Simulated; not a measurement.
# MnO3Ca, r2SCAN: a self-consistent calculation at fixed positions

Program: an electronic-structure code (development build), plane waves with its own PAW datasets. The cell is a known structure type with other elements put in, at an estimated volume. It was generated, and needn't be a real material.

## Input

Lengths are in Å, energies in eV and positions fractional. Keys for the starting density, mixing and convergence are left out.

```yaml
crystal:
  lattice:
    - [3.74732661, 0.0, 0.0]
    - [0.0, 3.74732661, 0.0]
    - [0.0, 0.0, 3.74732661]
  atoms:
    - { symbol: Mn, position: [0.0, 0.0, 0.0], spin: -2.0 }
    - { symbol: O, position: [0.5, 0.0, 0.0], spin: 0.6 }
    - { symbol: O, position: [0.0, 0.5, 0.0], spin: 0.6 }
    - { symbol: O, position: [0.0, 0.0, 0.5], spin: 0.6 }
    - { symbol: Ca, position: [0.5, 0.5, 0.5], spin: 0.6 }
kpoints:
  mp_grid: { grid: [5, 5, 5], shift: [0.5, 0.5, 0.5] }
magnetization:
  spin_polarized: true
scf:
  occupations: { method: fermi_dirac }
  lower_state_search: "off"
hamiltonian:
  pseudopotentials: { kind: paw }
  xc: r2scan
basis:
  ecutwfc: 500
```

## Result

- Free energy: -7436.3891 eV per cell, -1487.2778 eV per atom (its zero depends on the PAW datasets)
- Valence electrons: 43
- Spin: collinear
- Total spin moment of the cell: about -3.0 μB

Electrons near each atom are the smooth valence density's integral over a sphere (radii in Å: Mn 1.40, O 0.95, Ca 1.40). The spheres may overlap, only waves up to 11 Å⁻¹ are summed, and the values aren't ionic charges. The spin moments are the program's own, from other spheres that don't overlap.

| Atom | Electrons | Spin moment, μB |
|---|---|---|
| Mn 1 | 16.06 | -2.42 |
| O 2 | 5.78 | -0.07 |
| O 3 | 5.78 | -0.07 |
| O 4 | 5.78 | -0.07 |
| Ca 5 | 8.39 | -0.01 |

Long-wave Fourier components of the smooth valence density, as its integral over the cell times exp(-iG·r), in electrons:

| h k l | d, Å | Re | Im |
|---|---|---|---|
| 0 0 1 | 3.747 | 9.84 | 0.00 |
| 0 1 0 | 3.747 | 9.84 | 0.00 |
| 1 0 0 | 3.747 | 9.84 | 0.00 |
| 0 1 1 | 2.650 | 10.2 | 0.00 |
| 0 1 -1 | 2.650 | 10.2 | 0.00 |
| 1 0 1 | 2.650 | 10.2 | 0.00 |
| 1 0 -1 | 2.650 | 10.2 | 0.00 |
| 1 1 0 | 2.650 | 10.2 | 0.00 |
| 1 -1 0 | 2.650 | 10.2 | 0.00 |
| 1 1 1 | 2.163 | -6.10 | 0.00 |
| 1 1 -1 | 2.163 | -6.10 | 0.00 |
| 1 -1 1 | 2.163 | -6.10 | 0.00 |
| 1 -1 -1 | 2.163 | -6.10 | 0.00 |
| 0 0 2 | 1.874 | 18.4 | 0.00 |

This state isn't known to be the ground state.
